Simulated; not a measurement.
# Rh6Re, r2SCAN: a self-consistent calculation at fixed positions

Program: an electronic-structure code (development build), plane waves with its own PAW datasets. The system is an isolated atom, molecule or cluster in a periodic box.

## Input

Lengths are in Å, energies in eV and positions fractional. Keys for the starting density, mixing and convergence are left out.

```yaml
crystal:
  lattice:
    - [13.777573, 0.0, 0.0]
    - [0.0, 13.777573, 0.0]
    - [0.0, 0.0, 13.777573]
  atoms:
    - { symbol: Rh, position: [0.5, 0.5, 0.350263195] }
    - { symbol: Rh, position: [0.5, 0.350263195, 0.5] }
    - { symbol: Rh, position: [0.649736805, 0.5, 0.5] }
    - { symbol: Rh, position: [0.350263195, 0.5, 0.5] }
    - { symbol: Rh, position: [0.5, 0.649736805, 0.5] }
    - { symbol: Rh, position: [0.5, 0.5, 0.649736805] }
    - { symbol: Re, position: [0.5, 0.5, 0.5] }
kpoints:
  mp_grid: { grid: [1, 1, 1], shift: [0.0, 0.0, 0.0] }
magnetization:
  spin_polarized: false
scf:
  occupations: { method: fermi_dirac }
  lower_state_search: "off"
hamiltonian:
  pseudopotentials: { kind: paw }
  xc: r2scan
basis:
  ecutwfc: 500
```

## Result

- Free energy: -49348.3471 eV per cell, -7049.7639 eV per atom (its zero depends on the PAW datasets)
- Energy extrapolated to zero smearing: -49348.2095 eV per cell
- Valence electrons: 117
- k-points at the start of the run: 1
- Spin: not polarised

Electrons near each atom are the smooth valence density's integral over a sphere (radii in Å: Rh 1.40, Re 1.40). The spheres may overlap, only waves up to 11 Å⁻¹ are summed, and the values aren't ionic charges.

| Atom | Electrons |
|---|---|
| Rh 1 | 16.62 |
| Rh 2 | 16.62 |
| Rh 3 | 16.62 |
| Rh 4 | 16.62 |
| Rh 5 | 16.62 |
| Rh 6 | 16.62 |
| Re 7 | 17.00 |

Long-wave Fourier components of the smooth valence density, as its integral over the cell times exp(-iG·r), in electrons:

| h k l | d, Å | Re | Im |
|---|---|---|---|
| 0 0 1 | 13.778 | -101 | 0.00 |
| 0 1 0 | 13.778 | -101 | 0.00 |
| 1 0 0 | 13.778 | -101 | 0.00 |
| 0 1 1 | 9.742 | 84.8 | 0.00 |
| 0 1 -1 | 9.742 | 84.8 | 0.00 |
| 1 0 1 | 9.742 | 84.8 | 0.00 |
| 1 0 -1 | 9.742 | 84.8 | 0.00 |
| 1 1 0 | 9.742 | 84.8 | 0.00 |
| 1 -1 0 | 9.742 | 84.8 | 0.00 |
| 1 1 1 | 7.955 | -69.9 | 0.00 |
| 1 1 -1 | 7.955 | -69.9 | 0.00 |
| 1 -1 1 | 7.955 | -69.9 | 0.00 |
| 1 -1 -1 | 7.955 | -69.9 | 0.00 |
| 0 0 2 | 6.889 | 65.6 | 0.00 |

This state isn't known to be the ground state.
